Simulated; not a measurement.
# AlCl5, a composed functional: a self-consistent calculation at fixed positions

Program: an electronic-structure code (development build), plane waves with its own PAW datasets. The system is an isolated atom, molecule or cluster in a periodic box.

## Input

Lengths are in Å, energies in eV and positions fractional. Keys for the starting density, mixing and convergence are left out.

```yaml
crystal:
  lattice:
    - [11.677167, 0.0, 0.0]
    - [0.0, 11.87232, 0.0]
    - [0.0, 0.0, 11.698121]
  atoms:
    - { symbol: Al, position: [0.513134209, 0.505916849, 0.512571955] }
    - { symbol: Cl, position: [0.638718297, 0.508763739, 0.639365421] }
    - { symbol: Cl, position: [0.539186896, 0.578038696, 0.360634579] }
    - { symbol: Cl, position: [0.361281703, 0.41593933, 0.552003969] }
    - { symbol: Cl, position: [0.437961865, 0.644656919, 0.583216852] }
    - { symbol: Cl, position: [0.586752051, 0.355343081, 0.454253646] }
kpoints:
  mp_grid: { grid: [1, 1, 1], shift: [0.0, 0.0, 0.0] }
magnetization:
  spin_polarized: false
scf:
  occupations: { method: fermi_dirac, width: 0.0464 }
  lower_state_search: "off"
hamiltonian:
  pseudopotentials: { kind: paw }
  xc: { exchange: b88, correlation: lyp }
basis:
  ecutwfc: 420
```

## Result

- Free energy: -5967.1598 eV per cell, -994.5266 eV per atom (its zero depends on the PAW datasets)
- Energy extrapolated to zero smearing: -5967.0958 eV per cell
- Valence electrons: 38
- k-points at the start of the run: 1
- Spin: not polarised

Electrons near each atom are the smooth valence density's integral over a sphere (radii in Å: Al 1.40, Cl 1.28). The spheres may overlap, only waves up to 11 Å⁻¹ are summed, and the values aren't ionic charges.

| Atom | Electrons |
|---|---|
| Al 1 | 3.82 |
| Cl 2 | 6.18 |
| Cl 3 | 6.25 |
| Cl 4 | 6.16 |
| Cl 5 | 6.20 |
| Cl 6 | 6.16 |

Long-wave Fourier components of the smooth valence density, as its integral over the cell times exp(-iG·r), in electrons:

| h k l | d, Å | Re | Im |
|---|---|---|---|
| 0 1 0 | 11.872 | -29.2 | 0.24 |
| 0 0 1 | 11.698 | -29.7 | 3.79 |
| 1 0 0 | 11.677 | -29.6 | 2.77 |
| 0 1 1 | 8.333 | 21.5 | -2.09 |
| 0 1 -1 | 8.333 | 23.2 | 4.64 |
| 1 1 0 | 8.325 | 23.4 | -4.27 |
| 1 -1 0 | 8.325 | 21.4 | -1.26 |
| 1 0 1 | 8.264 | 24.2 | -2.06 |
| 1 0 -1 | 8.264 | 21.9 | 0.54 |
| 1 1 1 | 6.783 | -17.5 | 1.71 |
| 1 1 -1 | 6.783 | -19.1 | -0.02 |
| 1 -1 1 | 6.783 | -16.8 | 2.05 |
| 1 -1 -1 | 6.783 | -15.3 | -0.52 |
| 0 2 0 | 5.936 | 11.0 | -0.55 |

This state isn't known to be the ground state.
